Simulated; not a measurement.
# Hg, PBE: a self-consistent calculation at fixed positions

Program: an electronic-structure code (development build), plane waves with its own PAW datasets. The cell matches entry 1523182 of the Crystallography Open Database, at 1.012 times its volume per atom.

## Input

Lengths are in Å, energies in eV and positions fractional. Keys for the starting density, mixing and convergence are left out.

```yaml
crystal:
  lattice:
    - [1.735818, 1.002177, 2.236786]
    - [-1.735818, 1.002177, 2.236786]
    - [0.0, -2.004353, 2.236786]
  atoms:
    - { symbol: Hg, position: [0.0, 0.0, 0.0] }
kpoints:
  mp_grid: { grid: [7, 7, 7], shift: [0.5, 0.5, 0.5] }
magnetization:
  spin_polarized: false
scf:
  occupations: { method: gaussian, width: 0.2673 }
  lower_state_search: "off"
hamiltonian:
  pseudopotentials: { kind: paw }
  xc: pbe
basis:
  ecutwfc: 420
```

## Result

- Free energy: -13813.3991 eV per cell, -13813.3991 eV per atom (its zero depends on the PAW datasets)
- Energy extrapolated to zero smearing: -13813.3954 eV per cell
- Valence electrons: 20
- k-points at the start of the run: 44
- Spin: not polarised

Electrons near each atom are the smooth valence density's integral over a sphere (radii in Å: Hg 1.40). The spheres may overlap, only waves up to 11 Å⁻¹ are summed, and the values aren't ionic charges.

| Atom | Electrons |
|---|---|
| Hg 1 | 18.57 |

Long-wave Fourier components of the smooth valence density, as its integral over the cell times exp(-iG·r), in electrons:

| h k l | d, Å | Re | Im |
|---|---|---|---|
| 0 0 1 | 2.744 | 11.5 | 0.00 |
| 0 1 0 | 2.744 | 11.5 | 0.00 |
| 1 0 0 | 2.744 | 11.5 | 0.00 |
| 0 1 1 | 2.239 | 9.14 | 0.00 |
| 1 0 1 | 2.239 | 9.14 | 0.00 |
| 1 1 0 | 2.239 | 9.14 | 0.00 |
| 1 1 1 | 2.237 | 9.12 | 0.00 |
| 0 1 -1 | 1.736 | 6.03 | 0.00 |
| 1 0 -1 | 1.736 | 6.03 | 0.00 |
| 1 -1 0 | 1.736 | 6.03 | 0.00 |
| 1 -1 1 | 1.467 | 4.04 | 0.00 |
| 1 -1 -1 | 1.467 | 4.04 | 0.00 |
| 1 1 -1 | 1.467 | 4.04 | 0.00 |
| 1 1 2 | 1.465 | 4.06 | 0.00 |

This state isn't known to be the ground state.
